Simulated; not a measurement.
# Au8K4, a composed functional: a self-consistent calculation at fixed positions

Program: an electronic-structure code (development build), plane waves with its own PAW datasets. The cell matches entry 2018869 of the Crystallography Open Database, at 0.975 times its volume per atom.

## Input

Lengths are in Å, energies in eV and positions fractional. Keys for the starting density, mixing and convergence are left out.

```yaml
crystal:
  lattice:
    - [5.57503942, 0.0, 0.0]
    - [-2.78751971, 4.82812492, 0.0]
    - [0.0, 0.0, 9.70748905]
  atoms:
    - { symbol: Au, position: [0.167, 0.334, 0.25] }
    - { symbol: Au, position: [0.833, 0.167, 0.75] }
    - { symbol: Au, position: [0.666, 0.833, 0.25] }
    - { symbol: Au, position: [0.833, 0.666, 0.75] }
    - { symbol: Au, position: [0.167, 0.833, 0.25] }
    - { symbol: Au, position: [0.334, 0.167, 0.75] }
    - { symbol: Au, position: [0.0, 0.0, 0.0] }
    - { symbol: Au, position: [0.0, 0.0, 0.5] }
    - { symbol: K, position: [0.3333, 0.6667, 0.939] }
    - { symbol: K, position: [0.6666, 0.3333, 0.439] }
    - { symbol: K, position: [0.3333, 0.6667, 0.561] }
    - { symbol: K, position: [0.6667, 0.3334, 0.061] }
kpoints:
  mp_grid: { grid: [4, 4, 2], shift: [0.0, 0.0, 0.0] }
magnetization:
  spin_polarized: false
scf:
  occupations: { method: methfessel_paxton, width: 0.0432 }
  lower_state_search: "off"
hamiltonian:
  pseudopotentials: { kind: paw }
  xc: { exchange: r2scan, correlation: pbesol }
basis:
  ecutwfc: 500
```

## Result

- Free energy: -111606.9349 eV per cell, -9300.5779 eV per atom (its zero depends on the PAW datasets)
- Energy extrapolated to zero smearing: -111606.9338 eV per cell
- Valence electrons: 188
- k-points at the start of the run: 14
- Spin: not polarised

Electrons near each atom are the smooth valence density's integral over a sphere (radii in Å: Au 1.40, K 1.40). The spheres may overlap, only waves up to 11 Å⁻¹ are summed, and the values aren't ionic charges.

| Atom | Electrons |
|---|---|
| Au 1 | 17.90 |
| Au 2 | 17.90 |
| Au 3 | 17.90 |
| Au 4 | 17.90 |
| Au 5 | 17.90 |
| Au 6 | 17.90 |
| Au 7 | 17.88 |
| Au 8 | 17.88 |
| K 9 | 7.91 |
| K 10 | 7.91 |
| K 11 | 7.91 |
| K 12 | 7.91 |

Long-wave Fourier components of the smooth valence density, as its integral over the cell times exp(-iG·r), in electrons:

| h k l | d, Å | Re | Im |
|---|---|---|---|
| 0 0 2 | 4.854 | -42.9 | 0.00 |
| 1 -1 0 | 4.828 | 32.9 | 0.00 |
| 0 1 0 | 4.828 | 32.9 | 0.00 |
| 1 0 0 | 4.828 | 32.9 | 0.00 |
| 1 -1 1 | 4.323 | 17.6 | 0.00 |
| 1 -1 -1 | 4.323 | -17.6 | 0.00 |
| 0 1 1 | 4.323 | 17.6 | 0.00 |
| 0 1 -1 | 4.323 | -17.6 | 0.00 |
| 1 0 1 | 4.323 | -17.6 | 0.00 |
| 1 0 -1 | 4.323 | 17.6 | 0.00 |
| 1 -1 2 | 3.423 | 5.31 | 0.00 |
| 1 -1 -2 | 3.423 | 5.31 | 0.00 |
| 0 1 2 | 3.423 | 5.31 | 0.00 |
| 0 1 -2 | 3.423 | 5.31 | 0.00 |

This state isn't known to be the ground state.
